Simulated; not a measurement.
# La4Ni4O12, PBE +U: a self-consistent calculation at fixed positions

Program: an electronic-structure code (development build), plane waves with its own PAW datasets. The cell matches entry 1000310 of the Crystallography Open Database, at 0.975 times its volume per atom.

## Input

Lengths are in Å, energies in eV and positions fractional. Keys for the starting density, mixing and convergence are left out.

```yaml
crystal:
  lattice:
    - [2.70606994, 1.56235337, 4.3458076]
    - [-2.70606994, 1.56235337, 4.3458076]
    - [0.0, -6.24939365, 8.6916152]
  atoms:
    - { symbol: La, position: [0.25, 0.25, 0.125] }
    - { symbol: La, position: [0.25, 0.25, 0.625] }
    - { symbol: La, position: [0.75, 0.75, 0.375] }
    - { symbol: La, position: [0.75, 0.75, 0.875] }
    - { symbol: Ni, position: [0.0, 0.0, 0.0] }
    - { symbol: Ni, position: [0.0, 0.0, 0.5] }
    - { symbol: Ni, position: [0.5, 0.5, 0.25] }
    - { symbol: Ni, position: [0.5, 0.5, 0.75] }
    - { symbol: O, position: [0.7956, 0.7044, 0.125] }
    - { symbol: O, position: [0.7956, 0.7044, 0.625] }
    - { symbol: O, position: [0.25, 0.7956, 0.3522] }
    - { symbol: O, position: [0.25, 0.7956, 0.8522] }
    - { symbol: O, position: [0.7044, 0.25, 0.3978] }
    - { symbol: O, position: [0.7044, 0.25, 0.8978] }
    - { symbol: O, position: [0.2044, 0.2956, 0.375] }
    - { symbol: O, position: [0.2044, 0.2956, 0.875] }
    - { symbol: O, position: [0.75, 0.2044, 0.1478] }
    - { symbol: O, position: [0.75, 0.2044, 0.6478] }
    - { symbol: O, position: [0.2956, 0.75, 0.1022] }
    - { symbol: O, position: [0.2956, 0.75, 0.6022] }
kpoints:
  mp_grid: { grid: [4, 4, 2], shift: [0.5, 0.5, 0.0] }
magnetization:
  spin_polarized: true
scf:
  occupations: { method: fermi_dirac }
hamiltonian:
  pseudopotentials: { kind: paw }
  xc: pbe
  hubbard:
    projectors: all-electron-ortho-atomic
    sites: [{ species: Ni, l: d, u_eff: 5.89 }]
basis:
  ecutwfc: 420
```

## Result

- Free energy: -55172.3430 eV per cell, -2758.6171 eV per atom (its zero depends on the PAW datasets)
- Energy extrapolated to zero smearing: -55172.2996 eV per cell
- Valence electrons: 188
- k-points at the start of the run: 12
- Spin: collinear
- Total spin moment of the cell: about 4.0 μB

Electrons near each atom are the smooth valence density's integral over a sphere (radii in Å: La 1.40, Ni 1.38, O 0.95). The spheres may overlap, only waves up to 11 Å⁻¹ are summed, and the values aren't ionic charges. The spin moments are the program's own, from other spheres that don't overlap.

| Atom | Electrons | Spin moment, μB |
|---|---|---|
| La 1 | 8.23 | 0.00 |
| La 2 | 8.23 | 0.00 |
| La 3 | 8.23 | 0.00 |
| La 4 | 8.23 | 0.00 |
| Ni 5 | 18.67 | 1.25 |
| Ni 6 | 18.67 | 1.25 |
| Ni 7 | 18.67 | 1.25 |
| Ni 8 | 18.67 | 1.25 |
| O 9 | 5.71 | -0.10 |
| O 10 | 5.71 | -0.10 |
| O 11 | 5.71 | -0.10 |
| O 12 | 5.71 | -0.10 |
| O 13 | 5.71 | -0.10 |
| O 14 | 5.71 | -0.10 |
| O 15 | 5.71 | -0.10 |
| O 16 | 5.71 | -0.10 |
| O 17 | 5.71 | -0.10 |
| O 18 | 5.71 | -0.10 |
| O 19 | 5.71 | -0.10 |
| O 20 | 5.71 | -0.10 |

Long-wave Fourier components of the smooth valence density, as its integral over the cell times exp(-iG·r), in electrons:

| h k l | d, Å | Re | Im |
|---|---|---|---|
| 1 1 0 | 3.805 | 54.9 | 0.00 |
| 0 1 2 | 3.805 | 54.9 | 0.00 |
| 1 0 2 | 3.805 | 54.9 | 0.00 |
| 1 -1 0 | 2.706 | 46.1 | 0.00 |
| 0 1 -2 | 2.706 | 46.1 | 0.00 |
| 1 0 -2 | 2.706 | 46.1 | 0.00 |
| 1 2 2 | 2.676 | 48.3 | 0.00 |
| 2 1 2 | 2.676 | 48.3 | 0.00 |
| 1 1 4 | 2.676 | 48.3 | 0.00 |
| 1 2 0 | 2.297 | 16.0 | 0.00 |
| 2 1 0 | 2.297 | -16.0 | 0.00 |
| 0 2 2 | 2.297 | -16.0 | 0.00 |
| 2 0 2 | 2.297 | 16.0 | 0.00 |
| 0 1 4 | 2.297 | 16.0 | 0.00 |

This state isn't known to be the ground state.
